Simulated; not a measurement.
# As8, a composed functional: a self-consistent calculation at fixed positions

Program: an electronic-structure code (development build), plane waves with its own PAW datasets. The cell is disordered. It was generated, and needn't be a real material.

## Input

Lengths are in Å, energies in eV and positions fractional. Keys for the starting density, mixing and convergence are left out.

```yaml
crystal:
  lattice:
    - [6.124107, 1.315848, 0.053816]
    - [-0.765494, 6.803049, -0.323852]
    - [1.166241, -0.970047, 5.343834]
  atoms:
    - { symbol: As, position: [0.295572, 0.913652, 0.039079] }
    - { symbol: As, position: [0.305109, 0.354822, 0.327577] }
    - { symbol: As, position: [0.989566, 0.111927, 0.578684] }
    - { symbol: As, position: [0.781802, 0.144003, 0.128409] }
    - { symbol: As, position: [0.141522, 0.496114, 0.901644] }
    - { symbol: As, position: [0.48562, 0.992848, 0.526677] }
    - { symbol: As, position: [0.643454, 0.588189, 0.098118] }
    - { symbol: As, position: [0.833166, 0.664056, 0.583292] }
kpoints:
  mp_grid: { grid: [3, 3, 4], shift: [0.0, 0.5, 0.0] }
magnetization:
  spin_polarized: false
scf:
  occupations: { method: fermi_dirac }
  lower_state_search: "off"
hamiltonian:
  pseudopotentials: { kind: paw }
  xc: { exchange: { rpw86: 0.81, rpbe: 0.19 }, correlation: lda }
basis:
  ecutwfc: 420
```

## Result

- Free energy: -39359.3767 eV per cell, -4919.9221 eV per atom (its zero depends on the PAW datasets)
- Energy extrapolated to zero smearing: -39359.2709 eV per cell
- Valence electrons: 120
- k-points at the start of the run: 19
- Spin: not polarised

Electrons near each atom are the smooth valence density's integral over a sphere (radii in Å: As 1.40). The spheres may overlap, only waves up to 11 Å⁻¹ are summed, and the values aren't ionic charges.

| Atom | Electrons |
|---|---|
| As 1 | 13.62 |
| As 2 | 13.64 |
| As 3 | 13.61 |
| As 4 | 13.62 |
| As 5 | 13.62 |
| As 6 | 13.62 |
| As 7 | 13.61 |
| As 8 | 13.59 |

Long-wave Fourier components of the smooth valence density, as its integral over the cell times exp(-iG·r), in electrons:

| h k l | d, Å | Re | Im |
|---|---|---|---|
| 0 1 0 | 6.576 | 3.52 | -4.09 |
| 1 0 0 | 6.097 | 1.19 | -0.94 |
| 0 0 1 | 5.272 | 1.17 | -9.09 |
| 1 1 0 | 4.844 | -13.9 | -8.17 |
| 0 1 -1 | 4.778 | -2.72 | 5.59 |
| 1 0 1 | 4.475 | -2.44 | 12.0 |
| 1 -1 0 | 4.173 | 1.20 | 7.37 |
| 1 -1 1 | 3.917 | -15.0 | -4.45 |
| 0 1 1 | 3.666 | -23.8 | 6.57 |
| 1 0 -1 | 3.632 | -4.42 | -22.6 |
| 1 1 -1 | 3.622 | 18.7 | 4.67 |
| 1 1 1 | 3.514 | 21.3 | -16.5 |
| 0 2 0 | 3.288 | 22.3 | -18.4 |
| 0 2 -1 | 3.196 | 1.57 | -0.26 |

This state isn't known to be the ground state.
